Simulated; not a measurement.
# Cd4H8O8, PBE: a self-consistent calculation at fixed positions

Program: an electronic-structure code (development build), plane waves with its own PAW datasets. The cell is a slab in vacuum. It was generated, and needn't be a real material.

## Input

Lengths are in Å, energies in eV and positions fractional. Keys for the starting density, mixing and convergence are left out.

```yaml
crystal:
  lattice:
    - [5.730094, 0.0, 0.0]
    - [-0.056818, -3.424416, 0.0]
    - [0.0, 0.0, 20.977317]
  atoms:
    - { symbol: Cd, position: [0.920379, 0.920561, 0.038308] }
    - { symbol: Cd, position: [0.419571, 0.4108, 0.284068] }
    - { symbol: Cd, position: [0.427423, 0.413597, 0.132319] }
    - { symbol: Cd, position: [0.91907, 0.903527, 0.379291] }
    - { symbol: H, position: [0.935207, 0.416349, 0.128085] }
    - { symbol: H, position: [0.43337, 0.907603, 0.375761] }
    - { symbol: H, position: [0.436203, 0.923056, 0.04304] }
    - { symbol: H, position: [0.93081, 0.406146, 0.28823] }
    - { symbol: H, position: [0.92059, 0.241183, 0.20983] }
    - { symbol: H, position: [0.426217, 0.722838, 0.453372] }
    - { symbol: O, position: [0.535206, 0.913165, 0.207475] }
    - { symbol: O, position: [0.046944, 0.389922, 0.453616] }
    - { symbol: O, position: [0.803959, 0.402081, 0.099691] }
    - { symbol: O, position: [0.302438, 0.88394, 0.34527] }
    - { symbol: O, position: [0.303738, 0.912276, 0.070982] }
    - { symbol: O, position: [0.804178, 0.40951, 0.316031] }
    - { symbol: H, position: [0.093132, 0.664775, 0.207022] }
    - { symbol: H, position: [0.58951, 0.152134, 0.454316] }
    - { symbol: O, position: [0.118549, 0.349833, 0.208368] }
    - { symbol: O, position: [0.599268, 0.842994, 0.45424] }
kpoints:
  mp_grid: { grid: [3, 5, 1], shift: [0.5, 0.0, 0.0] }
magnetization:
  spin_polarized: false
scf:
  occupations: { method: fermi_dirac }
  lower_state_search: "off"
hamiltonian:
  pseudopotentials: { kind: paw }
  xc: pbe
basis:
  ecutwfc: 420
```

## Result

- Free energy: -37677.2035 eV per cell, -1883.8602 eV per atom (its zero depends on the PAW datasets)
- Energy extrapolated to zero smearing: -37677.0968 eV per cell
- Valence electrons: 136
- k-points at the start of the run: 8
- Spin: not polarised

Electrons near each atom are the smooth valence density's integral over a sphere (radii in Å: Cd 1.40, H 0.66, O 0.95). The spheres may overlap, only waves up to 11 Å⁻¹ are summed, and the values aren't ionic charges.

| Atom | Electrons |
|---|---|
| Cd 1 | 18.66 |
| Cd 2 | 18.71 |
| Cd 3 | 18.72 |
| Cd 4 | 18.65 |
| H 5 | 1.09 |
| H 6 | 1.02 |
| H 7 | 1.08 |
| H 8 | 1.17 |
| H 9 | 0.63 |
| H 10 | 0.81 |
| O 11 | 5.48 |
| O 12 | 5.30 |
| O 13 | 5.83 |
| O 14 | 5.81 |
| O 15 | 5.82 |
| O 16 | 5.85 |
| H 17 | 0.78 |
| H 18 | 0.83 |
| O 19 | 5.75 |
| O 20 | 5.81 |

Long-wave Fourier components of the smooth valence density, as its integral over the cell times exp(-iG·r), in electrons:

| h k l | d, Å | Re | Im |
|---|---|---|---|
| 0 0 1 | 20.977 | 9.33 | -88.8 |
| 0 0 2 | 10.489 | -2.17 | -0.76 |
| 0 0 3 | 6.992 | 15.7 | -34.8 |
| 1 0 0 | 5.729 | -0.94 | -0.11 |
| 1 0 1 | 5.527 | -9.53 | 8.50 |
| 1 0 -1 | 5.527 | 3.55 | -14.9 |
| 0 0 4 | 5.244 | -12.5 | -19.0 |
| 1 0 2 | 5.028 | 18.2 | 31.2 |
| 1 0 -2 | 5.028 | 34.9 | -0.12 |
| 1 0 3 | 4.432 | 34.5 | -11.6 |
| 1 0 -3 | 4.432 | 9.08 | 30.3 |
| 0 0 5 | 4.196 | -8.33 | -10.2 |
| 1 0 4 | 3.868 | 0.15 | -4.07 |
| 1 0 -4 | 3.868 | -2.08 | 0.90 |

This state isn't known to be the ground state.
